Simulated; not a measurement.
# NdPb, PBE: a self-consistent calculation at fixed positions

Program: an electronic-structure code (development build), plane waves with its own PAW datasets. The cell is a known structure type with other elements put in, then strained and with its atoms displaced. It was generated, and needn't be a real material.

## Input

Lengths are in Å, energies in eV and positions fractional. Keys for the starting density, mixing and convergence are left out.

```yaml
crystal:
  lattice:
    - [7.6e-05, 3.297577, 3.295784]
    - [3.299508, -0.000842, 3.296701]
    - [3.297492, 3.296479, 0.001174]
  atoms:
    - { symbol: Nd, position: [0.017598, 0.931983, 0.000122] }
    - { symbol: Pb, position: [0.438228, 0.513321, 0.470703] }
kpoints:
  mp_grid: { grid: [5, 5, 5], shift: [0.0, 0.0, 0.0] }
magnetization:
  spin_polarized: false
scf:
  occupations: { method: fermi_dirac }
  lower_state_search: "off"
hamiltonian:
  pseudopotentials: { kind: paw }
  xc: pbe
basis:
  ecutwfc: 420
```

## Result

- Free energy: -19236.2087 eV per cell, -9618.1044 eV per atom (its zero depends on the PAW datasets)
- Energy extrapolated to zero smearing: -19235.8998 eV per cell
- Valence electrons: 28
- k-points at the start of the run: 63
- Spin: not polarised

Electrons near each atom are the smooth valence density's integral over a sphere (radii in Å: Nd 1.40, Pb 1.40). The spheres may overlap, only waves up to 11 Å⁻¹ are summed, and the values aren't ionic charges.

| Atom | Electrons |
|---|---|
| Nd 1 | 11.48 |
| Pb 2 | 12.18 |

Long-wave Fourier components of the smooth valence density, as its integral over the cell times exp(-iG·r), in electrons:

| h k l | d, Å | Re | Im |
|---|---|---|---|
| 0 1 0 | 3.809 | -1.67 | 4.27 |
| 1 1 1 | 3.807 | -0.26 | -1.78 |
| 1 0 0 | 3.807 | -0.30 | -4.48 |
| 0 0 1 | 3.806 | -0.78 | -1.72 |
| 0 1 1 | 3.299 | 14.8 | 3.81 |
| 1 0 1 | 3.297 | 14.1 | 3.66 |
| 1 1 0 | 3.296 | 14.7 | 4.72 |
| 1 -1 0 | 2.333 | 8.67 | 0.14 |
| 1 2 1 | 2.332 | 8.28 | 5.18 |
| 1 1 2 | 2.331 | 8.49 | 4.74 |
| 2 1 1 | 2.331 | 7.85 | 5.05 |
| 0 1 -1 | 2.331 | 9.28 | 0.45 |
| 1 0 -1 | 2.331 | 9.76 | 0.60 |
| 0 2 1 | 1.990 | -2.07 | 2.38 |

This state isn't known to be the ground state.
